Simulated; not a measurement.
# CrCa7S8, PBEsol: a self-consistent calculation at fixed positions

Program: an electronic-structure code (development build), plane waves with its own PAW datasets. The cell is a crystal's, with a point defect. It was generated, and needn't be a real material.

## Input

Lengths are in Å, energies in eV and positions fractional. Keys for the starting density, mixing and convergence are left out.

```yaml
crystal:
  lattice:
    - [0.0, 5.66490379, 5.66490379]
    - [5.66490379, 0.0, 5.66490379]
    - [5.66490379, 5.66490379, 0.0]
  atoms:
    - { symbol: Cr, position: [0.0, 0.0, 0.0], spin: 3.0 }
    - { symbol: Ca, position: [0.0, 0.0, 0.5] }
    - { symbol: Ca, position: [0.0, 0.5, 0.0] }
    - { symbol: Ca, position: [0.0, 0.5, 0.5] }
    - { symbol: Ca, position: [0.5, 0.0, 0.0] }
    - { symbol: Ca, position: [0.5, 0.0, 0.5] }
    - { symbol: Ca, position: [0.5, 0.5, 0.0] }
    - { symbol: Ca, position: [0.5, 0.5, 0.5] }
    - { symbol: S, position: [0.25, 0.25, 0.25] }
    - { symbol: S, position: [0.260319587, 0.260319587, 0.739680413] }
    - { symbol: S, position: [0.260319587, 0.739680413, 0.260319587] }
    - { symbol: S, position: [0.260319587, 0.739680413, 0.739680413] }
    - { symbol: S, position: [0.739680413, 0.260319587, 0.260319587] }
    - { symbol: S, position: [0.739680413, 0.260319587, 0.739680413] }
    - { symbol: S, position: [0.739680413, 0.739680413, 0.260319587] }
    - { symbol: S, position: [0.75, 0.75, 0.75] }
kpoints:
  mp_grid: { grid: [3, 3, 3], shift: [0.0, 0.0, 0.0] }
magnetization:
  spin_polarized: true
scf:
  occupations: { method: fermi_dirac }
hamiltonian:
  pseudopotentials: { kind: paw }
  xc: pbesol
basis:
  ecutwfc: 420
total_charge: 1
```

## Result

- Free energy: -23020.6639 eV per cell, -1438.7915 eV per atom (its zero depends on the PAW datasets)
- Energy extrapolated to zero smearing: -23020.6094 eV per cell
- Valence electrons: 131
- k-points at the start of the run: 4
- Spin: collinear
- Total spin moment of the cell: about 3.2 μB

Electrons near each atom are the smooth valence density's integral over a sphere (radii in Å: Cr 1.40, Ca 1.40, S 1.32). The spheres may overlap, only waves up to 11 Å⁻¹ are summed, and the values aren't ionic charges. The spin moments are the program's own, from other spheres that don't overlap.

| Atom | Electrons | Spin moment, μB |
|---|---|---|
| Cr 1 | 12.46 | 3.56 |
| Ca 2 | 8.46 | 0.00 |
| Ca 3 | 8.46 | 0.00 |
| Ca 4 | 8.46 | 0.00 |
| Ca 5 | 8.46 | 0.00 |
| Ca 6 | 8.46 | 0.00 |
| Ca 7 | 8.46 | 0.00 |
| Ca 8 | 8.58 | -0.03 |
| S 9 | 5.35 | -0.01 |
| S 10 | 5.29 | -0.09 |
| S 11 | 5.29 | -0.09 |
| S 12 | 5.29 | -0.09 |
| S 13 | 5.29 | -0.09 |
| S 14 | 5.29 | -0.09 |
| S 15 | 5.29 | -0.09 |
| S 16 | 5.35 | -0.01 |

Long-wave Fourier components of the smooth valence density, as its integral over the cell times exp(-iG·r), in electrons:

| h k l | d, Å | Re | Im |
|---|---|---|---|
| 0 0 1 | 6.541 | 2.00 | 0.00 |
| 0 1 0 | 6.541 | 2.00 | 0.00 |
| 1 0 0 | 6.541 | 2.00 | 0.00 |
| 1 1 1 | 6.541 | 2.00 | 0.00 |
| 0 1 1 | 5.665 | 3.96 | 0.00 |
| 1 0 1 | 5.665 | 3.96 | 0.00 |
| 1 1 0 | 5.665 | 3.96 | 0.00 |
| 0 1 -1 | 4.006 | 4.07 | 0.00 |
| 1 0 -1 | 4.006 | 4.07 | 0.00 |
| 1 1 2 | 4.006 | 4.07 | 0.00 |
| 1 2 1 | 4.006 | 4.07 | 0.00 |
| 1 -1 0 | 4.006 | 4.07 | 0.00 |
| 2 1 1 | 4.006 | 4.07 | 0.00 |
| 0 1 2 | 3.416 | 4.21 | 0.00 |

This state isn't known to be the ground state.
